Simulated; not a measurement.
# Cr4V2C4, r2SCAN: a self-consistent calculation at fixed positions

Program: an electronic-structure code (development build), plane waves with its own PAW datasets. The cell is strained, with displaced atoms. It was generated, and needn't be a real material.

## Input

Lengths are in Å, energies in eV and positions fractional. Keys for the starting density, mixing and convergence are left out.

```yaml
crystal:
  lattice:
    - [3.024554, 0.03835, -0.049438]
    - [1.449902, -4.621388, 0.015449]
    - [0.12124, 0.060563, -7.217294]
  atoms:
    - { symbol: Cr, position: [0.142174, 0.70912, 0.93831] }
    - { symbol: Cr, position: [0.832013, 0.279578, 0.425736] }
    - { symbol: Cr, position: [0.856509, 0.278167, 0.063687] }
    - { symbol: Cr, position: [0.14131, 0.718534, 0.574696] }
    - { symbol: V, position: [0.413908, 0.182125, 0.745379] }
    - { symbol: V, position: [0.602916, 0.814592, 0.242443] }
    - { symbol: C, position: [0.756348, 0.489827, 0.743474] }
    - { symbol: C, position: [0.228967, 0.527453, 0.263563] }
    - { symbol: C, position: [0.514069, 0.987939, 0.0041] }
    - { symbol: C, position: [0.500406, 0.005303, 0.49594] }
kpoints:
  mp_grid: { grid: [6, 4, 3], shift: [0.5, 0.0, 0.5] }
magnetization:
  spin_polarized: false
scf:
  occupations: { method: fermi_dirac }
  lower_state_search: "off"
hamiltonian:
  pseudopotentials: { kind: paw }
  xc: r2scan
total_charge: -2
basis:
  ecutwfc: 500
```

## Result

- Free energy: -20338.2883 eV per cell, -2033.8288 eV per atom (its zero depends on the PAW datasets)
- Energy extrapolated to zero smearing: -20338.1379 eV per cell
- Valence electrons: 100
- k-points at the start of the run: 36
- Spin: not polarised

Electrons near each atom are the smooth valence density's integral over a sphere (radii in Å: Cr 1.40, V 1.40, C 1.06). The spheres may overlap, only waves up to 11 Å⁻¹ are summed, and the values aren't ionic charges.

| Atom | Electrons |
|---|---|
| Cr 1 | 14.10 |
| Cr 2 | 14.11 |
| Cr 3 | 14.00 |
| Cr 4 | 14.02 |
| V 5 | 13.10 |
| V 6 | 13.34 |
| C 7 | 3.88 |
| C 8 | 3.91 |
| C 9 | 4.22 |
| C 10 | 4.21 |

Long-wave Fourier components of the smooth valence density, as its integral over the cell times exp(-iG·r), in electrons:

| h k l | d, Å | Re | Im |
|---|---|---|---|
| 0 0 1 | 7.214 | 0.57 | -0.29 |
| 0 1 0 | 4.639 | -0.78 | 0.35 |
| 0 1 -1 | 3.931 | -1.07 | 1.28 |
| 0 1 1 | 3.873 | 0.66 | 0.52 |
| 0 0 2 | 3.607 | 8.49 | -1.45 |
| 1 0 0 | 2.896 | 4.09 | 1.90 |
| 0 1 -2 | 2.870 | -4.48 | 0.88 |
| 1 1 0 | 2.852 | 6.20 | 2.39 |
| 0 1 2 | 2.825 | -0.47 | -1.27 |
| 1 0 1 | 2.722 | 17.6 | -0.15 |
| 1 1 1 | 2.676 | -15.7 | -1.29 |
| 1 0 -1 | 2.654 | -14.9 | -0.12 |
| 1 1 -1 | 2.629 | 13.7 | -0.60 |
| 0 0 3 | 2.405 | 3.71 | -0.45 |

This state isn't known to be the ground state.
